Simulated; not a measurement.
# O6Au4, r2SCAN: a self-consistent calculation at fixed positions

Program: an electronic-structure code (development build), plane waves with its own PAW datasets. The cell is a slab in vacuum. It was generated, and needn't be a real material.

## Input

Lengths are in Å, energies in eV and positions fractional. Keys for the starting density, mixing and convergence are left out.

```yaml
crystal:
  lattice:
    - [3.837173, 0.0, 0.0]
    - [-2.0518, -6.632411, 0.0]
    - [0.0, 0.0, 21.32247698]
  atoms:
    - { symbol: O, position: [0.0259, 0.008596, 0.47359843] }
    - { symbol: O, position: [0.940792, 0.507573, 0.60135964] }
    - { symbol: O, position: [0.310652, 0.186005, 0.59175952] }
    - { symbol: O, position: [0.599255, 0.864745, 0.58713009] }
    - { symbol: O, position: [0.75958, 0.357764, 0.47442761] }
    - { symbol: O, position: [0.327094, 0.671327, 0.46364071] }
    - { symbol: Au, position: [0.56985, 0.922444, 0.39864037] }
    - { symbol: Au, position: [0.641662, 0.085058, 0.53376031] }
    - { symbol: Au, position: [0.641125, 0.628259, 0.52599422] }
    - { symbol: Au, position: [0.083075, 0.407955, 0.40048194] }
kpoints:
  mp_grid: { grid: [5, 3, 1], shift: [0.0, 0.0, 0.0] }
magnetization:
  spin_polarized: false
scf:
  occupations: { method: cold, width: 0.1178 }
  lower_state_search: "off"
hamiltonian:
  pseudopotentials: { kind: paw }
  xc: r2scan
efield:
  axis: 3
  dipole_correction: true
basis:
  ecutwfc: 500
```

## Result

- Free energy: -56038.6882 eV per cell, -5603.8688 eV per atom (its zero depends on the PAW datasets)
- Energy extrapolated to zero smearing: -56038.6864 eV per cell
- Valence electrons: 112
- k-points at the start of the run: 8
- Spin: not polarised

Electrons near each atom are the smooth valence density's integral over a sphere (radii in Å: O 0.95, Au 1.40). The spheres may overlap, only waves up to 11 Å⁻¹ are summed, and the values aren't ionic charges.

| Atom | Electrons |
|---|---|
| O 1 | 5.41 |
| O 2 | 5.19 |
| O 3 | 5.29 |
| O 4 | 5.50 |
| O 5 | 5.53 |
| O 6 | 5.60 |
| Au 7 | 17.56 |
| Au 8 | 17.96 |
| Au 9 | 17.80 |
| Au 10 | 17.70 |

Long-wave Fourier components of the smooth valence density, as the integral over the cell of the density times exp(-iG·r), in electrons:

| h k l | d, Å | Re | Im |
|---|---|---|---|
| 0 0 1 | 21.323 | -99.7 | -8.42 |
| 0 0 2 | 10.661 | 67.8 | 11.5 |
| 0 0 3 | 7.107 | -29.2 | -6.92 |
| 0 1 0 | 6.632 | 3.37 | 1.81 |
| 0 1 1 | 6.333 | -3.18 | -1.60 |
| 0 1 -1 | 6.333 | -3.11 | -2.63 |
| 0 1 2 | 5.632 | 2.62 | 1.25 |
| 0 1 -2 | 5.632 | 2.36 | 4.49 |
| 0 0 4 | 5.331 | -2.33 | -3.27 |
| 0 1 3 | 4.849 | -1.80 | -0.31 |
| 0 1 -3 | 4.849 | -1.18 | -7.09 |
| 0 0 5 | 4.264 | 17.9 | 14.3 |
| 0 1 4 | 4.155 | 0.79 | -1.11 |
| 0 1 -4 | 4.155 | -0.31 | 9.48 |

This state isn't known to be the ground state.
